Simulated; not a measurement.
# Mo2C3Er2, PBE: a self-consistent calculation at fixed positions

Program: an electronic-structure code (development build), plane waves with its own PAW datasets. The cell matches entry 1521829 of the Crystallography Open Database, at 1.043 times its volume per atom.

## Input

Lengths are in Å, energies in eV and positions fractional. Keys for the starting density, mixing and convergence are left out.

```yaml
crystal:
  lattice:
    - [5.86135707, 1.67783184, 0.0]
    - [5.86135707, -1.67783184, 0.0]
    - [2.07486665, 0.0, -5.3272378]
  atoms:
    - { symbol: Mo, position: [0.1516, 0.1516, 0.6722], spin: 2.0 }
    - { symbol: Mo, position: [0.8484, 0.8484, 0.3278], spin: -2.0 }
    - { symbol: C, position: [0.0, 0.0, 0.0] }
    - { symbol: Er, position: [0.3896, 0.3896, 0.8278], spin: 3.0 }
    - { symbol: Er, position: [0.6104, 0.6104, 0.1722], spin: -3.0 }
    - { symbol: C, position: [0.7511, 0.7511, 0.7382] }
    - { symbol: C, position: [0.2489, 0.2489, 0.2618] }
kpoints:
  mp_grid: { grid: [6, 6, 4], shift: [0.0, 0.0, 0.5] }
magnetization:
  spin_polarized: true
scf:
  occupations: { method: fermi_dirac, width: 0.0287 }
hamiltonian:
  pseudopotentials: { kind: paw }
  xc: pbe
total_charge: 1
basis:
  ecutwfc: 420
```

## Result

- Free energy: -34856.2146 eV per cell, -4979.4592 eV per atom (its zero depends on the PAW datasets)
- Energy extrapolated to zero smearing: -34856.2071 eV per cell
- Valence electrons: 83
- k-points at the start of the run: 72 (the crystal's symmetry wasn't imposed)
- Spin: collinear
- Total spin moment of the cell: about 0.0 μB

Electrons near each atom are the smooth valence density's integral over a sphere (radii in Å: Mo 1.40, C 1.06, Er 1.40). The spheres may overlap, only waves up to 11 Å⁻¹ are summed, and the values aren't ionic charges. The spin moments are the program's own, from other spheres that don't overlap.

| Atom | Electrons | Spin moment, μB |
|---|---|---|
| Mo 1 | 12.75 | -0.01 |
| Mo 2 | 12.75 | 0.01 |
| C 3 | 3.81 | 0.00 |
| Er 4 | 19.93 | 2.79 |
| Er 5 | 19.93 | -2.79 |
| C 6 | 3.78 | 0.00 |
| C 7 | 3.78 | 0.00 |

Long-wave Fourier components of the smooth valence density, as its integral over the cell times exp(-iG·r), in electrons:

| h k l | d, Å | Re | Im |
|---|---|---|---|
| 1 1 0 | 5.462 | -4.09 | 0.00 |
| 0 0 1 | 5.327 | 10.0 | 0.00 |
| 1 1 1 | 4.777 | -3.35 | 0.00 |
| 1 1 -1 | 3.267 | 20.8 | 0.00 |
| 0 1 0 | 3.208 | -11.0 | 0.00 |
| 1 0 0 | 3.208 | -11.0 | 0.00 |
| 2 2 1 | 2.894 | -21.8 | 0.00 |
| 0 1 1 | 2.887 | 9.98 | 0.00 |
| 1 0 1 | 2.887 | 9.99 | 0.00 |
| 1 1 2 | 2.833 | -27.3 | 0.00 |
| 2 2 0 | 2.731 | -29.6 | 0.00 |
| 0 0 2 | 2.664 | -24.3 | 0.00 |
| 0 1 -1 | 2.627 | -31.3 | 0.00 |
| 1 0 -1 | 2.627 | -31.3 | 0.00 |

This state isn't known to be the ground state. An open f shell has many self-consistent states, and a run often ends in a higher one.
